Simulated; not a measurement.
# TbZn, r2SCAN: a self-consistent calculation at fixed positions

Program: an electronic-structure code (development build), plane waves with its own PAW datasets. The cell is a known structure type with other elements put in, at an estimated volume. It was generated, and needn't be a real material.

## Input

Lengths are in Å, energies in eV and positions fractional. Keys for the starting density, mixing and convergence are left out.

```yaml
crystal:
  lattice:
    - [3.541455, 0.0, 0.0]
    - [0.0, 3.541455, 0.0]
    - [0.0, 0.0, 3.541455]
  atoms:
    - { symbol: Tb, position: [0.0, 0.0, 0.0] }
    - { symbol: Zn, position: [0.5, 0.5, 0.5] }
kpoints:
  mp_grid: { grid: [5, 5, 5], shift: [0.0, 0.0, 0.0] }
magnetization:
  spin_polarized: false
scf:
  occupations: { method: fermi_dirac }
  lower_state_search: standard
hamiltonian:
  pseudopotentials: { kind: paw }
  xc: r2scan
basis:
  ecutwfc: 500
```

## Result

- Free energy: -13277.7748 eV per cell, -6638.8874 eV per atom (its zero depends on the PAW datasets)
- Energy extrapolated to zero smearing: -13277.7097 eV per cell
- Valence electrons: 31
- k-points at the start of the run: 63 (the crystal's symmetry wasn't imposed)
- Spin: not polarised

Electrons near each atom are the smooth valence density's integral over a sphere (radii in Å: Tb 1.40, Zn 1.40). The spheres may overlap, only waves up to 11 Å⁻¹ are summed, and the values aren't ionic charges.

| Atom | Electrons |
|---|---|
| Tb 1 | 16.90 |
| Zn 2 | 11.35 |

Long-wave Fourier components of the smooth valence density, as its integral over the cell times exp(-iG·r), in electrons:

| h k l | d, Å | Re | Im |
|---|---|---|---|
| 0 0 1 | 3.542 | 3.74 | 0.00 |
| 0 1 0 | 3.542 | 3.74 | 0.00 |
| 1 0 0 | 3.542 | 3.74 | 0.00 |
| 0 1 1 | 2.504 | 17.5 | 0.00 |
| 0 1 -1 | 2.504 | 17.5 | 0.00 |
| 1 0 1 | 2.504 | 17.5 | 0.00 |
| 1 0 -1 | 2.504 | 17.5 | 0.00 |
| 1 1 0 | 2.504 | 17.5 | 0.00 |
| 1 -1 0 | 2.504 | 17.5 | 0.00 |
| 1 1 1 | 2.045 | 1.61 | 0.00 |
| 1 1 -1 | 2.045 | 1.61 | 0.00 |
| 1 -1 1 | 2.045 | 1.61 | 0.00 |
| 1 -1 -1 | 2.045 | 1.61 | 0.00 |
| 0 0 2 | 1.771 | 12.1 | 0.00 |

This state isn't known to be the ground state.
